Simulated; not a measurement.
# ScGe2, a composed functional: a self-consistent calculation at fixed positions

Program: an electronic-structure code (development build), plane waves with its own PAW datasets. The cell is a known structure type with other elements put in, then strained and with its atoms displaced. It was generated, and needn't be a real material.

## Input

Lengths are in Å, energies in eV and positions fractional. Keys for the starting density, mixing and convergence are left out.

```yaml
crystal:
  lattice:
    - [1.839957, 3.268233, -0.019712]
    - [-1.860041, 3.279829, -0.051461]
    - [0.033571, -0.04345, 3.92224]
  atoms:
    - { symbol: Sc, position: [0.97002, 0.003835, 0.000368] }
    - { symbol: Ge, position: [0.332251, 0.360565, 0.490623] }
    - { symbol: Ge, position: [0.612298, 0.715001, 0.500945] }
kpoints:
  mp_grid: { grid: [6, 6, 5], shift: [0.5, 0.5, 0.5] }
magnetization:
  spin_polarized: false
scf:
  occupations: { method: methfessel_paxton, width: 0.0122 }
  lower_state_search: "off"
hamiltonian:
  pseudopotentials: { kind: paw }
  xc: { exchange: r2scan, correlation: pbe }
basis:
  ecutwfc: 500
```

## Result

- Free energy: -10744.1438 eV per cell, -3581.3813 eV per atom (its zero depends on the PAW datasets)
- Energy extrapolated to zero smearing: -10744.1438 eV per cell
- Valence electrons: 39
- k-points at the start of the run: 90
- Spin: not polarised

Electrons near each atom are the smooth valence density's integral over a sphere (radii in Å: Sc 1.40, Ge 1.40). The spheres may overlap, only waves up to 11 Å⁻¹ are summed, and the values aren't ionic charges.

| Atom | Electrons |
|---|---|
| Sc 1 | 9.59 |
| Ge 2 | 14.04 |
| Ge 3 | 14.03 |

Long-wave Fourier components of the smooth valence density, as its integral over the cell times exp(-iG·r), in electrons:

| h k l | d, Å | Re | Im |
|---|---|---|---|
| 0 0 1 | 3.921 | -14.4 | -0.60 |
| 1 1 0 | 3.273 | -1.64 | 1.67 |
| 0 1 0 | 3.229 | -1.98 | 1.97 |
| 1 0 0 | 3.213 | -6.15 | -0.98 |
| 1 1 -1 | 2.540 | 11.9 | 0.31 |
| 0 1 -1 | 2.525 | 13.3 | -2.25 |
| 1 0 1 | 2.490 | 15.6 | 3.08 |
| 1 1 1 | 2.486 | 12.7 | 0.57 |
| 1 0 -1 | 2.480 | 16.4 | 2.68 |
| 0 1 1 | 2.462 | 12.1 | -1.61 |
| 0 0 2 | 1.961 | 18.2 | 0.74 |
| 1 2 0 | 1.885 | 17.0 | -3.58 |
| 2 1 0 | 1.875 | 16.7 | 2.76 |
| 1 -1 0 | 1.850 | 15.7 | 6.06 |

This state isn't known to be the ground state.
